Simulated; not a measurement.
# CdPb, r2SCAN: a self-consistent calculation at fixed positions

Program: an electronic-structure code (development build), plane waves with its own PAW datasets. The cell is a known structure type with other elements put in, then strained and with its atoms displaced. It was generated, and needn't be a real material.

## Input

Lengths are in Å, energies in eV and positions fractional. Keys for the starting density, mixing and convergence are left out.

```yaml
crystal:
  lattice:
    - [3.805359, -0.004696, -0.039187]
    - [-0.004696, 3.623528, -0.047677]
    - [-0.039187, -0.047677, 3.802657]
  atoms:
    - { symbol: Cd, position: [0.45775, 0.510324, 0.525666] }
    - { symbol: Pb, position: [0.001783, 0.994041, 0.975016] }
kpoints:
  mp_grid: { grid: [5, 5, 5], shift: [0.5, 0.0, 0.5] }
magnetization:
  spin_polarized: false
scf:
  occupations: { method: fermi_dirac }
  lower_state_search: "off"
hamiltonian:
  pseudopotentials: { kind: paw }
  xc: r2scan
basis:
  ecutwfc: 500
```

## Result

- Free energy: -20188.7501 eV per cell, -10094.3751 eV per atom (its zero depends on the PAW datasets)
- Energy extrapolated to zero smearing: -20188.7328 eV per cell
- Valence electrons: 34
- k-points at the start of the run: 63
- Spin: not polarised

Electrons near each atom are the smooth valence density's integral over a sphere (radii in Å: Cd 1.40, Pb 1.40). The spheres may overlap, only waves up to 11 Å⁻¹ are summed, and the values aren't ionic charges.

| Atom | Electrons |
|---|---|
| Cd 1 | 18.70 |
| Pb 2 | 12.01 |

Long-wave Fourier components of the smooth valence density, as its integral over the cell times exp(-iG·r), in electrons:

| h k l | d, Å | Re | Im |
|---|---|---|---|
| 1 0 0 | 3.805 | -5.63 | -4.14 |
| 0 0 1 | 3.801 | -6.09 | 3.91 |
| 0 1 0 | 3.623 | -6.11 | 1.31 |
| 1 0 -1 | 2.717 | 18.0 | 4.08 |
| 1 0 1 | 2.662 | 18.7 | 2.22 |
| 0 1 -1 | 2.657 | 18.7 | 0.41 |
| 1 -1 0 | 2.627 | 17.9 | 3.65 |
| 1 1 0 | 2.620 | 18.3 | 2.59 |
| 0 1 1 | 2.589 | 17.9 | -1.50 |
| 1 1 -1 | 2.191 | -4.68 | -4.28 |
| 1 -1 1 | 2.166 | -5.14 | -1.18 |
| 1 -1 -1 | 2.157 | -4.15 | -5.75 |
| 1 1 1 | 2.125 | -5.27 | 0.47 |
| 2 0 0 | 1.902 | 11.4 | 4.31 |

This state isn't known to be the ground state.
